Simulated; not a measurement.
# C2H4Br2F2, PBE: a self-consistent calculation at fixed positions

Program: an electronic-structure code (development build), plane waves with its own PAW datasets. The cell is a known structure type with other elements put in, then strained and with its atoms displaced. It was generated, and needn't be a real material.

## Input

Lengths are in Å, energies in eV and positions fractional. Keys for the starting density, mixing and convergence are left out.

```yaml
crystal:
  lattice:
    - [6.725796, 0.023664, 0.009028]
    - [0.014503, 4.160406, -0.005392]
    - [-1.552469, -0.011684, 4.775281]
  atoms:
    - { symbol: C, position: [0.185489, 0.857829, 0.343478] }
    - { symbol: C, position: [0.805224, 0.35906, 0.638773] }
    - { symbol: H, position: [0.151786, 0.607716, 0.281636] }
    - { symbol: H, position: [0.852007, 0.11176, 0.705234] }
    - { symbol: H, position: [0.282274, 0.887316, 0.585859] }
    - { symbol: H, position: [0.747423, 0.394479, 0.425134] }
    - { symbol: Br, position: [0.357637, 0.985987, 0.168095] }
    - { symbol: Br, position: [0.630443, 0.491294, 0.825219] }
    - { symbol: F, position: [0.017261, 0.04021, 0.258776] }
    - { symbol: F, position: [0.984583, 0.541342, 0.72545] }
kpoints:
  mp_grid: { grid: [3, 4, 4], shift: [0.0, 0.0, 0.0] }
magnetization:
  spin_polarized: false
scf:
  occupations: { method: fermi_dirac }
  lower_state_search: "off"
hamiltonian:
  pseudopotentials: { kind: paw }
  xc: pbe
basis:
  ecutwfc: 420
```

## Result

- Free energy: -7746.7606 eV per cell, -774.6761 eV per atom (its zero depends on the PAW datasets)
- Energy extrapolated to zero smearing: -7746.7606 eV per cell
- Valence electrons: 40
- k-points at the start of the run: 26
- Spin: not polarised

Electrons near each atom are the smooth valence density's integral over a sphere (radii in Å: C 1.06, H 0.66, Br 1.40, F 0.96). The spheres may overlap, only waves up to 11 Å⁻¹ are summed, and the values aren't ionic charges.

| Atom | Electrons |
|---|---|
| C 1 | 5.03 |
| C 2 | 4.86 |
| H 3 | 0.89 |
| H 4 | 0.88 |
| H 5 | 0.77 |
| H 6 | 0.96 |
| Br 7 | 6.50 |
| Br 8 | 6.39 |
| F 9 | 6.90 |
| F 10 | 6.83 |

Long-wave Fourier components of the smooth valence density, as its integral over the cell times exp(-iG·r), in electrons:

| h k l | d, Å | Re | Im |
|---|---|---|---|
| 1 0 0 | 6.399 | 9.04 | -0.30 |
| 0 0 1 | 4.777 | -2.26 | -0.12 |
| 1 0 -1 | 4.560 | 6.94 | -0.08 |
| 0 1 0 | 4.160 | -0.06 | 0.22 |
| 1 1 0 | 3.497 | 5.65 | -9.67 |
| 1 -1 0 | 3.479 | -5.30 | -9.60 |
| 1 0 1 | 3.364 | -14.1 | -0.99 |
| 2 0 0 | 3.200 | 4.72 | -0.15 |
| 2 0 -1 | 3.143 | 2.23 | -0.64 |
| 0 1 -1 | 3.142 | -0.15 | 16.9 |
| 0 1 1 | 3.133 | 1.72 | -16.7 |
| 1 1 -1 | 3.084 | -0.60 | 7.58 |
| 1 -1 -1 | 3.063 | 2.07 | 7.50 |
| 1 1 1 | 2.617 | -3.37 | -6.91 |

This state isn't known to be the ground state.
